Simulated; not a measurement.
# Se2Y2, a composed functional: a self-consistent calculation at fixed positions

Program: an electronic-structure code (development build), plane waves with its own PAW datasets. The cell is strained, with displaced atoms. It was generated, and needn't be a real material.

## Input

Lengths are in Å, energies in eV and positions fractional. Keys for the starting density, mixing and convergence are left out.

```yaml
crystal:
  lattice:
    - [-2.871388, 5.711845, 2.867027]
    - [2.817856, -0.001954, 2.817403]
    - [2.864226, 2.876503, -0.048323]
  atoms:
    - { symbol: Se, position: [0.977001, 0.989034, 0.001071] }
    - { symbol: Se, position: [0.502853, 0.466278, 0.04337] }
    - { symbol: "Y", position: [0.24317, 0.73463, 0.549222] }
    - { symbol: "Y", position: [0.741655, 0.256041, 0.476345] }
kpoints:
  mp_grid: { grid: [2, 3, 4], shift: [0, 0, 0] }
magnetization:
  spin_polarized: false
scf:
  occupations: { method: fermi_dirac }
hamiltonian:
  pseudopotentials: { kind: paw }
  xc:
    exchange: pbe
    correlation: pbe
    exx: { coeff: 0.459, omega: 0.122 }
basis:
  ecutwfc: 420
```

## Result

The hybrid ran on the mesh above. Its free energy and density were then corrected to a 3×5×5 mesh, by adding the change that a PBE run showed between the two meshes.

- Free energy: -18657.9477 eV per cell, -4664.4869 eV per atom (its zero depends on the PAW datasets)
- Valence electrons: 54
- k-points at the start of the run: 14
- Spin: not polarised

Electrons near each atom are the smooth valence density's integral over a sphere (radii in Å: Se 1.40, Y 1.40). The spheres may overlap, only waves up to 11 Å⁻¹ are summed, and the values aren't ionic charges.

| Atom | Electrons |
|---|---|
| Se 1 | 15.29 |
| Se 2 | 15.30 |
| Y 3 | 8.82 |
| Y 4 | 8.92 |

Long-wave Fourier components of the smooth valence density, as its integral over the cell times exp(-iG·r), in electrons:

| h k l | d, Å | Re | Im |
|---|---|---|---|
| 1 0 0 | 6.624 | -0.25 | 2.38 |
| 1 0 1 | 3.477 | 3.28 | 4.98 |
| 0 1 0 | 3.424 | -0.57 | -1.72 |
| 0 1 1 | 3.423 | -1.97 | 1.57 |
| 0 0 1 | 3.345 | 11.6 | -2.33 |
| 2 0 0 | 3.312 | 11.2 | 1.79 |
| 1 -1 0 | 3.273 | 11.3 | -1.98 |
| 1 1 1 | 3.271 | 11.5 | 1.51 |
| 2 0 1 | 2.867 | 29.8 | -0.11 |
| 1 -1 -1 | 2.854 | 30.6 | 2.26 |
| 1 1 0 | 2.853 | 30.3 | 4.99 |
| 1 0 -1 | 2.658 | -1.78 | -1.30 |
| 2 -1 0 | 2.609 | 0.74 | 4.63 |
| 2 1 1 | 2.606 | 0.94 | 4.42 |

This state isn't known to be the ground state.
